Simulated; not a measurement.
# NiMn3N, PBE0: a self-consistent calculation at fixed positions

Program: an electronic-structure code (development build), plane waves with its own PAW datasets. The cell is strained, with displaced atoms. It was generated, and needn't be a real material.

## Input

Lengths are in Å, energies in eV and positions fractional. Keys for the starting density, mixing and convergence are left out.

```yaml
crystal:
  lattice:
    - [3.993955, 0.01724, 0.011895]
    - [0.01724, 3.997483, 0.033461]
    - [0.011895, 0.033461, 4.024213]
  atoms:
    - { symbol: Ni, position: [0.941254, 0.948268, 0.030155], spin: 2.0 }
    - { symbol: Mn, position: [0.968175, 0.518386, 0.503591], spin: 4.5 }
    - { symbol: Mn, position: [0.46534, 0.993792, 0.487301], spin: 4.5 }
    - { symbol: Mn, position: [0.443806, 0.461969, 0.955331], spin: 4.5 }
    - { symbol: "N", position: [0.454636, 0.504748, 0.472431] }
kpoints:
  mp_grid: { grid: [5, 5, 5], shift: [0, 0, 0] }
magnetization:
  spin_polarized: true
scf:
  occupations: { method: gaussian, width: 0.114 }
hamiltonian:
  pseudopotentials: { kind: paw }
  xc: pbe0
basis:
  ecutwfc: 420
```

## Result

- Free energy: -17917.1853 eV per cell, -3583.4371 eV per atom (its zero depends on the PAW datasets)
- Energy extrapolated to zero smearing: -17917.1853 eV per cell
- Valence electrons: 68
- k-points at the start of the run: 63
- Spin: collinear
- Total spin moment of the cell: about 12.2 μB

Electrons near each atom are the smooth valence density's integral over a sphere (radii in Å: Ni 1.38, Mn 1.40, N 1.02). The spheres may overlap, only waves up to 11 Å⁻¹ are summed, and the values aren't ionic charges. The spin moments are the program's own, from other spheres that don't overlap.

| Atom | Electrons | Spin moment, μB |
|---|---|---|
| Ni 1 | 17.37 | 1.03 |
| Mn 2 | 14.64 | 3.40 |
| Mn 3 | 14.58 | 3.44 |
| Mn 4 | 14.52 | 3.45 |
| N 5 | 5.15 | -0.14 |

Long-wave Fourier components of the smooth valence density, as the integral over the cell of the density times exp(-iG·r), in electrons:

| h k l | d, Å | Re | Im |
|---|---|---|---|
| 0 0 1 | 4.024 | -1.36 | -0.93 |
| 0 1 0 | 3.997 | -1.04 | 4.05 |
| 1 0 0 | 3.994 | -0.76 | 0.04 |
| 0 1 1 | 2.860 | 7.65 | -5.32 |
| 1 0 1 | 2.843 | 7.55 | -0.97 |
| 1 1 0 | 2.837 | 1.95 | 11.5 |
| 1 0 -1 | 2.826 | 4.54 | 5.80 |
| 1 -1 0 | 2.813 | 6.85 | -2.13 |
| 0 1 -1 | 2.812 | 4.62 | 5.74 |
| 1 1 1 | 2.336 | 30.2 | 14.6 |
| 1 -1 -1 | 2.314 | 33.8 | 4.60 |
| 1 1 -1 | 2.302 | 29.8 | 13.8 |
| 1 -1 1 | 2.297 | 33.5 | 5.02 |
| 0 0 2 | 2.012 | 33.1 | 1.77 |

This state isn't known to be the ground state.
